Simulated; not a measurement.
# Pd2LaAl3, a composed functional: a self-consistent calculation at fixed positions

Program: an electronic-structure code (development build), plane waves with its own PAW datasets. The cell is strained, with displaced atoms. It was generated, and needn't be a real material.

## Input

Lengths are in Å, energies in eV and positions fractional. Keys for the starting density, mixing and convergence are left out.

```yaml
crystal:
  lattice:
    - [5.530016, 0.03259, 0.017314]
    - [-2.736784, 4.767814, -0.071675]
    - [0.013286, -0.055838, 4.265154]
  atoms:
    - { symbol: Pd, position: [0.308093, 0.63583, 0.029663] }
    - { symbol: Pd, position: [0.647893, 0.317244, 0.032053] }
    - { symbol: La, position: [0.971102, 0.98906, 0.96919] }
    - { symbol: Al, position: [0.492932, 0.996409, 0.487413] }
    - { symbol: Al, position: [0.499809, 0.491502, 0.489982] }
    - { symbol: Al, position: [0.997287, 0.46934, 0.487117] }
kpoints:
  mp_grid: { grid: [2, 2, 3], shift: [0, 0, 0] }
magnetization:
  spin_polarized: false
scf:
  occupations: { method: fermi_dirac }
hamiltonian:
  pseudopotentials: { kind: paw }
  xc: { exchange: pbesol, correlation: pbesol, exx: { coeff: 0.238 } }
basis:
  ecutwfc: 420
```

## Result

The hybrid ran on the mesh above. Its free energy and density were then corrected to a 4×4×4 mesh, by adding the change that a PBEsol run showed between the two meshes.

- Free energy: -21632.0213 eV per cell, -3605.3369 eV per atom (its zero depends on the PAW datasets)
- Valence electrons: 56
- k-points at the start of the run: 8
- Spin: not polarised

Electrons near each atom are the smooth valence density's integral over a sphere (radii in Å: Pd 1.40, La 1.40, Al 1.40). The spheres may overlap, only waves up to 11 Å⁻¹ are summed, and the values aren't ionic charges.

| Atom | Electrons |
|---|---|
| Pd 1 | 17.49 |
| Pd 2 | 17.51 |
| La 3 | 8.15 |
| Al 4 | 2.22 |
| Al 5 | 2.26 |
| Al 6 | 2.25 |

Long-wave Fourier components of the smooth valence density, as the integral over the cell of the density times exp(-iG·r), in electrons:

| h k l | d, Å | Re | Im |
|---|---|---|---|
| 1 0 0 | 4.812 | -9.07 | -0.76 |
| 0 1 0 | 4.783 | -10.6 | -2.29 |
| 1 -1 0 | 4.763 | -8.94 | 1.12 |
| 0 0 1 | 4.264 | 30.5 | -4.70 |
| 0 1 -1 | 3.225 | -7.33 | -4.87 |
| 1 -1 1 | 3.207 | -6.84 | 3.73 |
| 1 0 -1 | 3.204 | -6.30 | -4.05 |
| 1 0 1 | 3.179 | -6.95 | 2.29 |
| 1 -1 -1 | 3.148 | -6.37 | -2.62 |
| 0 1 1 | 3.142 | -8.53 | 1.94 |
| 1 1 0 | 2.776 | 23.8 | 6.93 |
| 2 -1 0 | 2.765 | 24.5 | 3.89 |
| 1 -2 0 | 2.748 | 24.3 | -3.29 |
| 2 0 0 | 2.406 | -7.24 | -1.88 |

This state isn't known to be the ground state.
